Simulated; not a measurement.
# Bi2CeBrO4, BLYP +U: a self-consistent calculation at fixed positions

Program: an electronic-structure code (development build), plane waves with its own PAW datasets. The cell is a known structure type with other elements put in, then strained and with its atoms displaced. It was generated, and needn't be a real material.

## Input

Lengths are in Å, energies in eV and positions fractional. Keys for the starting density, mixing and convergence are left out.

```yaml
crystal:
  lattice:
    - [4.049717, -0.02595, 0.013438]
    - [-0.02595, 3.973285, 0.010113]
    - [0.031504, 0.023709, 9.297886]
  atoms:
    - { symbol: Bi, position: [0.511604, 0.491629, 0.733567] }
    - { symbol: Bi, position: [0.497579, 0.54248, 0.270573] }
    - { symbol: Ce, position: [0.97596, 0.97316, 0.989371] }
    - { symbol: Br, position: [0.999591, 0.020362, 0.505321] }
    - { symbol: O, position: [0.485787, 0.996157, 0.830986] }
    - { symbol: O, position: [0.99432, 0.508852, 0.835623] }
    - { symbol: O, position: [0.509345, 6.0e-05, 0.159795] }
    - { symbol: O, position: [0.997814, 0.497832, 0.157789] }
kpoints:
  mp_grid: { grid: [5, 5, 2], shift: [0.5, 0.5, 0.5] }
magnetization:
  spin_polarized: false
scf:
  occupations: { method: fermi_dirac }
hamiltonian:
  pseudopotentials: { kind: paw }
  xc: blyp
  hubbard:
    projectors: all-electron-ortho-atomic
    sites: [{ species: Ce, l: f, u_eff: 2.25 }]
basis:
  ecutwfc: 420
```

## Result

- Free energy: -36521.8305 eV per cell, -4565.2288 eV per atom (its zero depends on the PAW datasets)
- Energy extrapolated to zero smearing: -36521.7639 eV per cell
- Valence electrons: 73
- k-points at the start of the run: 25
- Spin: not polarised

Electrons near each atom are the smooth valence density's integral over a sphere (radii in Å: Bi 1.40, Ce 1.40, Br 1.40, O 0.95). The spheres may overlap, only waves up to 11 Å⁻¹ are summed, and the values aren't ionic charges.

| Atom | Electrons |
|---|---|
| Bi 1 | 12.79 |
| Bi 2 | 12.73 |
| Ce 3 | 9.25 |
| Br 4 | 6.07 |
| O 5 | 5.73 |
| O 6 | 5.73 |
| O 7 | 5.70 |
| O 8 | 5.66 |

Eigenvalues of the Hubbard occupation matrices (for one spin):

- Ce 3 4f: 0.01 0.01 0.02 0.02 0.02 0.06 0.38

Long-wave Fourier components of the smooth valence density, as its integral over the cell times exp(-iG·r), in electrons:

| h k l | d, Å | Re | Im |
|---|---|---|---|
| 0 0 1 | 9.298 | 13.1 | 1.24 |
| 0 0 2 | 4.649 | -18.7 | 0.70 |
| 1 0 0 | 4.049 | -8.91 | 1.70 |
| 0 1 0 | 3.973 | -8.61 | 2.98 |
| 1 0 1 | 3.722 | 4.27 | 1.43 |
| 1 0 -1 | 3.703 | 4.91 | 0.45 |
| 0 1 1 | 3.660 | 6.57 | 1.65 |
| 0 1 -1 | 3.647 | 1.70 | 1.19 |
| 0 0 3 | 3.099 | -11.2 | -0.32 |
| 1 0 2 | 3.064 | 24.1 | 0.38 |
| 1 0 -2 | 3.043 | 22.8 | 0.16 |
| 0 1 2 | 3.028 | 21.1 | -1.33 |
| 0 1 -2 | 3.013 | 23.2 | -1.32 |
| 1 -1 0 | 2.854 | 3.73 | 0.97 |

This state isn't known to be the ground state.
